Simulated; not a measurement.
# NbCrF6, r2SCAN +U: a self-consistent calculation at fixed positions

Program: an electronic-structure code (development build), plane waves with its own PAW datasets. The cell is a slab in vacuum. It was generated, and needn't be a real material.

## Input

Lengths are in Å, energies in eV and positions fractional. Keys for the starting density, mixing and convergence are left out.

```yaml
crystal:
  lattice:
    - [5.765319, 0.0, 0.0]
    - [2.70339, -4.800642, 0.0]
    - [0.0, 0.0, 20.27497532]
  atoms:
    - { symbol: Nb, position: [0.70553, 0.852599, 0.52009245], spin: 1.0 }
    - { symbol: Cr, position: [0.422467, 0.470575, 0.41923602], spin: -3.0 }
    - { symbol: F, position: [0.815239, 0.003259, 0.57973623] }
    - { symbol: F, position: [0.88163, 0.476937, 0.57758838] }
    - { symbol: F, position: [0.589465, 0.662546, 0.47638224] }
    - { symbol: F, position: [0.575287, 0.158451, 0.46832611] }
    - { symbol: F, position: [0.415438, 0.953659, 0.58076398] }
    - { symbol: F, position: [0.07573, 0.685624, 0.48953096] }
kpoints:
  mp_grid: { grid: [4, 4, 1], shift: [0.5, 0.0, 0.0] }
magnetization:
  spin_polarized: true
scf:
  occupations: { method: fermi_dirac }
hamiltonian:
  pseudopotentials: { kind: paw }
  xc: r2scan
  hubbard:
    projectors: all-electron-ortho-atomic
    sites:
      - { species: Cr, l: d, u_eff: 3.92 }
      - { species: Nb, l: d, u_eff: 3.72 }
efield:
  axis: 3
  dipole_correction: true
basis:
  ecutwfc: 500
```

## Result

- Free energy: -12801.5168 eV per cell, -1600.1896 eV per atom (its zero depends on the PAW datasets)
- Energy extrapolated to zero smearing: -12801.5146 eV per cell
- Valence electrons: 69
- k-points at the start of the run: 8
- Spin: collinear
- Total spin moment of the cell: about -5.0 μB

Electrons near each atom are the smooth valence density's integral over a sphere (radii in Å: Nb 1.40, Cr 1.40, F 0.96). The spheres may overlap, only waves up to 11 Å⁻¹ are summed, and the values aren't ionic charges. The spin moments are the program's own, from other spheres that don't overlap.

| Atom | Electrons | Spin moment, μB |
|---|---|---|
| Nb 1 | 12.93 | -0.02 |
| Cr 2 | 13.38 | -3.21 |
| F 3 | 6.82 | 0.00 |
| F 4 | 6.67 | 0.01 |
| F 5 | 6.93 | -0.01 |
| F 6 | 6.95 | 0.00 |
| F 7 | 6.71 | 0.00 |
| F 8 | 6.77 | -0.01 |

Long-wave Fourier components of the smooth valence density, as its integral over the cell times exp(-iG·r), in electrons:

| h k l | d, Å | Re | Im |
|---|---|---|---|
| 0 0 1 | 20.275 | -63.7 | 2.28 |
| 0 0 2 | 10.137 | 49.4 | -3.75 |
| 0 0 3 | 6.758 | -30.2 | 3.74 |
| 0 0 4 | 5.069 | 11.2 | -1.95 |
| 1 0 0 | 5.024 | -16.6 | 14.1 |
| 1 0 1 | 4.876 | 8.95 | -6.57 |
| 1 0 -1 | 4.876 | 21.3 | -20.7 |
| 1 1 0 | 4.861 | -5.70 | 13.0 |
| 0 1 0 | 4.801 | -2.24 | 11.9 |
| 1 1 1 | 4.727 | 11.7 | -20.5 |
| 1 1 -1 | 4.727 | 0.21 | -4.24 |
| 0 1 1 | 4.671 | -0.62 | -2.75 |
| 0 1 -1 | 4.671 | 3.96 | -21.2 |
| 1 0 2 | 4.501 | -0.54 | -0.05 |

This state isn't known to be the ground state.
